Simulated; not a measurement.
# Si6Zr3Pd4, a composed functional: a self-consistent calculation at fixed positions

Program: an electronic-structure code (development build), plane waves with its own PAW datasets. The cell is a known structure type with other elements put in, then strained and with its atoms displaced. It was generated, and needn't be a real material.

## Input

Lengths are in Å, energies in eV and positions fractional. Keys for the starting density, mixing and convergence are left out.

```yaml
crystal:
  lattice:
    - [0.001949, 3.759557, -0.017409]
    - [3.852489, 0.001949, 0.012345]
    - [1.880614, 1.946474, -14.549564]
  atoms:
    - { symbol: Si, position: [0.813329, 0.806856, 0.293983] }
    - { symbol: Si, position: [0.161224, 0.143185, 0.725155] }
    - { symbol: Zr, position: [0.989063, 0.939591, 0.001672] }
    - { symbol: Si, position: [0.749763, 0.328006, 0.491145] }
    - { symbol: Si, position: [0.263782, 0.759871, 0.49444] }
    - { symbol: Si, position: [0.524026, 0.438089, 0.068782] }
    - { symbol: Si, position: [0.591517, 0.584475, 0.919437] }
    - { symbol: Pd, position: [0.605751, 0.146296, 0.821193] }
    - { symbol: Pd, position: [0.138299, 0.553915, 0.824026] }
    - { symbol: Pd, position: [0.405122, 0.890708, 0.170262] }
    - { symbol: Pd, position: [0.943546, 0.449612, 0.164493] }
    - { symbol: Zr, position: [0.299293, 0.300779, 0.370107] }
    - { symbol: Zr, position: [0.647607, 0.694938, 0.643112] }
kpoints:
  mp_grid: { grid: [5, 5, 2], shift: [0.0, 0.5, 0.0] }
magnetization:
  spin_polarized: false
scf:
  occupations: { method: fermi_dirac }
  lower_state_search: "off"
hamiltonian:
  pseudopotentials: { kind: paw }
  xc: { exchange: r2scan, correlation: pbe }
basis:
  ecutwfc: 500
```

## Result

- Free energy: -44364.8741 eV per cell, -3412.6826 eV per atom (its zero depends on the PAW datasets)
- Energy extrapolated to zero smearing: -44364.7637 eV per cell
- Valence electrons: 132
- k-points at the start of the run: 26
- Spin: not polarised

Electrons near each atom are the smooth valence density's integral over a sphere (radii in Å: Si 1.40, Zr 1.40, Pd 1.40). The spheres may overlap, only waves up to 11 Å⁻¹ are summed, and the values aren't ionic charges.

| Atom | Electrons |
|---|---|
| Si 1 | 3.38 |
| Si 2 | 3.89 |
| Zr 3 | 10.07 |
| Si 4 | 3.53 |
| Si 5 | 3.52 |
| Si 6 | 4.22 |
| Si 7 | 4.23 |
| Pd 8 | 17.96 |
| Pd 9 | 17.97 |
| Pd 10 | 17.66 |
| Pd 11 | 17.75 |
| Zr 12 | 10.17 |
| Zr 13 | 9.91 |

Long-wave Fourier components of the smooth valence density, as its integral over the cell times exp(-iG·r), in electrons:

| h k l | d, Å | Re | Im |
|---|---|---|---|
| 0 0 1 | 14.546 | 27.0 | 1.55 |
| 0 0 2 | 7.273 | -25.2 | -0.73 |
| 0 0 3 | 4.849 | -37.2 | -8.95 |
| 0 1 0 | 3.822 | -7.28 | 1.50 |
| 0 1 1 | 3.816 | 5.15 | 0.45 |
| 1 0 1 | 3.733 | 1.14 | -4.06 |
| 1 0 0 | 3.724 | -1.59 | -4.16 |
| 0 0 4 | 3.637 | -21.6 | -0.59 |
| 0 1 -1 | 3.588 | 2.32 | 4.29 |
| 0 1 2 | 3.572 | 25.2 | 1.61 |
| 1 0 2 | 3.516 | 15.9 | 2.05 |
| 1 0 -1 | 3.494 | 16.1 | 4.61 |
| 0 1 -2 | 3.222 | -11.6 | 4.23 |
| 0 1 3 | 3.203 | -1.94 | 6.16 |

This state isn't known to be the ground state.
